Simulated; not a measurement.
# Gd4Rb2Cu2S8, r2SCAN: a self-consistent calculation at fixed positions

Program: an electronic-structure code (development build), plane waves with its own PAW datasets. The cell matches entry 2204096 of the Crystallography Open Database, at 0.995 times its volume per atom.

## Input

Lengths are in Å, energies in eV and positions fractional. Keys for the starting density, mixing and convergence are left out.

```yaml
crystal:
  lattice:
    - [3.996474, 0.0, 0.0]
    - [1.998237, -6.843576, 0.0]
    - [0.0, 0.0, -13.79208]
  atoms:
    - { symbol: Gd, position: [0.36584, 0.26832, 0.93801] }
    - { symbol: Gd, position: [0.63416, 0.73168, 0.43801] }
    - { symbol: Gd, position: [0.63416, 0.73168, 0.06199] }
    - { symbol: Gd, position: [0.36584, 0.26832, 0.56199] }
    - { symbol: Rb, position: [0.10763, 0.78474, 0.75] }
    - { symbol: Rb, position: [0.89237, 0.21526, 0.25] }
    - { symbol: Cu, position: [0.83481, 0.33038, 0.75] }
    - { symbol: Cu, position: [0.16519, 0.66962, 0.25] }
    - { symbol: S, position: [0.42618, 0.14764, 0.75] }
    - { symbol: S, position: [0.57382, 0.85236, 0.25] }
    - { symbol: S, position: [0.26137, 0.47726, 0.39046] }
    - { symbol: S, position: [0.73863, 0.52274, 0.89046] }
    - { symbol: S, position: [0.73863, 0.52274, 0.60954] }
    - { symbol: S, position: [0.26137, 0.47726, 0.10954] }
    - { symbol: S, position: [0.0, 0.0, 0.0] }
    - { symbol: S, position: [0.0, 0.0, 0.5] }
kpoints:
  mp_grid: { grid: [5, 3, 2], shift: [0.5, 0.5, 0.5] }
magnetization:
  spin_polarized: false
scf:
  occupations: { method: fermi_dirac }
  lower_state_search: standard
hamiltonian:
  pseudopotentials: { kind: paw }
  xc: r2scan
total_charge: -2
basis:
  ecutwfc: 500
```

## Result

- Free energy: -64429.6040 eV per cell, -4026.8502 eV per atom (its zero depends on the PAW datasets)
- Energy extrapolated to zero smearing: -64429.3034 eV per cell
- Valence electrons: 178
- k-points at the start of the run: 8
- Spin: not polarised

Electrons near each atom are the smooth valence density's integral over a sphere (radii in Å: Gd 1.40, Rb 1.40, Cu 1.40, S 1.32). The spheres may overlap, only waves up to 11 Å⁻¹ are summed, and the values aren't ionic charges.

| Atom | Electrons |
|---|---|
| Gd 1 | 15.92 |
| Gd 2 | 15.92 |
| Gd 3 | 15.92 |
| Gd 4 | 15.92 |
| Rb 5 | 7.53 |
| Rb 6 | 7.53 |
| Cu 7 | 18.75 |
| Cu 8 | 18.75 |
| S 9 | 5.54 |
| S 10 | 5.54 |
| S 11 | 5.54 |
| S 12 | 5.54 |
| S 13 | 5.54 |
| S 14 | 5.54 |
| S 15 | 5.43 |
| S 16 | 5.43 |

Long-wave Fourier components of the smooth valence density, as its integral over the cell times exp(-iG·r), in electrons:

| h k l | d, Å | Re | Im |
|---|---|---|---|
| 0 0 2 | 6.896 | -1.68 | 0.00 |
| 0 1 0 | 6.844 | -25.4 | 0.00 |
| 0 1 1 | 6.130 | 46.3 | 0.00 |
| 0 1 -1 | 6.130 | -46.3 | 0.00 |
| 0 1 2 | 4.858 | 9.17 | 0.00 |
| 0 1 -2 | 4.858 | 9.17 | 0.00 |
| 1 0 0 | 3.836 | -8.89 | 0.00 |
| 1 1 0 | 3.836 | -8.89 | 0.00 |
| 0 1 3 | 3.816 | 20.5 | 0.00 |
| 0 1 -3 | 3.816 | -20.5 | 0.00 |
| 1 0 1 | 3.696 | -12.7 | 0.00 |
| 1 0 -1 | 3.696 | 12.7 | 0.00 |
| 1 1 1 | 3.696 | 12.7 | 0.00 |
| 1 1 -1 | 3.696 | -12.7 | 0.00 |

This state isn't known to be the ground state.
